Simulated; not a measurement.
# Ge4Ir6LiCeCuSi3, a composed functional: a self-consistent calculation at fixed positions

Program: an electronic-structure code (development build), plane waves with its own PAW datasets. The cell is a stack of two films. It was generated, and needn't be a real material.

## Input

Lengths are in Å, energies in eV and positions fractional. Keys for the starting density, mixing and convergence are left out.

```yaml
crystal:
  lattice:
    - [4.736645, -0.006051, -0.075288]
    - [2.358731, 6.452782, -0.097872]
    - [-0.150413, -0.090605, 9.389012]
  atoms:
    - { symbol: Ge, position: [0.986303, 0.222115, 0.573043] }
    - { symbol: Ge, position: [0.019404, 0.128728, 0.178944] }
    - { symbol: Ge, position: [0.688823, 0.573347, 0.445185] }
    - { symbol: Ge, position: [0.325898, 0.782477, 0.301317] }
    - { symbol: Ir, position: [0.649488, 0.782805, 0.016817] }
    - { symbol: Ir, position: [0.936928, 0.434011, 0.139006] }
    - { symbol: Li, position: [0.501036, 0.177761, 0.376328] }
    - { symbol: Ir, position: [0.430832, 0.419285, 0.134676] }
    - { symbol: Ir, position: [0.864584, 0.863134, 0.31072] }
    - { symbol: Ir, position: [0.153756, 0.777301, 0.018357] }
    - { symbol: Ir, position: [0.167527, 0.489959, 0.437871] }
    - { symbol: Ce, position: [0.620413, 0.080842, 0.720906] }
    - { symbol: Cu, position: [0.946716, 0.427253, 0.844516] }
    - { symbol: Si, position: [0.903671, 0.523465, 0.637211] }
    - { symbol: Si, position: [0.335391, 0.657427, 0.794314] }
    - { symbol: Si, position: [0.1507, 0.033145, 0.917908] }
kpoints:
  mp_grid: { grid: [4, 3, 2], shift: [0.5, 0.0, 0.5] }
magnetization:
  spin_polarized: false
scf:
  occupations: { method: gaussian, width: 0.0516 }
  lower_state_search: "off"
hamiltonian:
  pseudopotentials: { kind: paw }
  xc: { exchange: r2scan, correlation: pbe }
basis:
  ecutwfc: 500
```

## Result

- Free energy: -104216.7890 eV per cell, -6513.5493 eV per atom (its zero depends on the PAW datasets)
- Energy extrapolated to zero smearing: -104216.7811 eV per cell
- Valence electrons: 204
- k-points at the start of the run: 12
- Spin: not polarised

Electrons near each atom are the smooth valence density's integral over a sphere (radii in Å: Ge 1.40, Ir 1.40, Li 1.40, Ce 1.40, Cu 1.40, Si 1.40). The spheres may overlap, only waves up to 11 Å⁻¹ are summed, and the values aren't ionic charges.

| Atom | Electrons |
|---|---|
| Ge 1 | 13.38 |
| Ge 2 | 13.75 |
| Ge 3 | 13.98 |
| Ge 4 | 13.84 |
| Ir 5 | 16.26 |
| Ir 6 | 16.67 |
| Li 7 | 3.30 |
| Ir 8 | 16.17 |
| Ir 9 | 16.32 |
| Ir 10 | 16.83 |
| Ir 11 | 16.43 |
| Ce 12 | 9.26 |
| Cu 13 | 18.65 |
| Si 14 | 4.74 |
| Si 15 | 3.24 |
| Si 16 | 4.22 |

Long-wave Fourier components of the smooth valence density, as its integral over the cell times exp(-iG·r), in electrons:

| h k l | d, Å | Re | Im |
|---|---|---|---|
| 0 0 1 | 9.384 | 17.0 | -40.5 |
| 0 1 0 | 6.455 | -32.6 | 10.5 |
| 0 1 -1 | 5.366 | -17.9 | 10.7 |
| 0 1 1 | 5.272 | 22.6 | 13.9 |
| 0 0 2 | 4.692 | 7.18 | -1.51 |
| 1 0 0 | 4.450 | 38.7 | 5.94 |
| 1 1 0 | 4.441 | -6.24 | -19.5 |
| 1 1 -1 | 4.072 | -7.26 | 12.3 |
| 1 0 -1 | 4.058 | 12.2 | -3.55 |
| 1 0 1 | 3.985 | -8.88 | -1.17 |
| 1 1 1 | 3.958 | 10.3 | -21.8 |
| 0 1 -2 | 3.830 | 11.1 | 21.5 |
| 0 1 2 | 3.761 | -45.3 | 8.66 |
| 1 1 -2 | 3.286 | -0.67 | 9.27 |

This state isn't known to be the ground state.
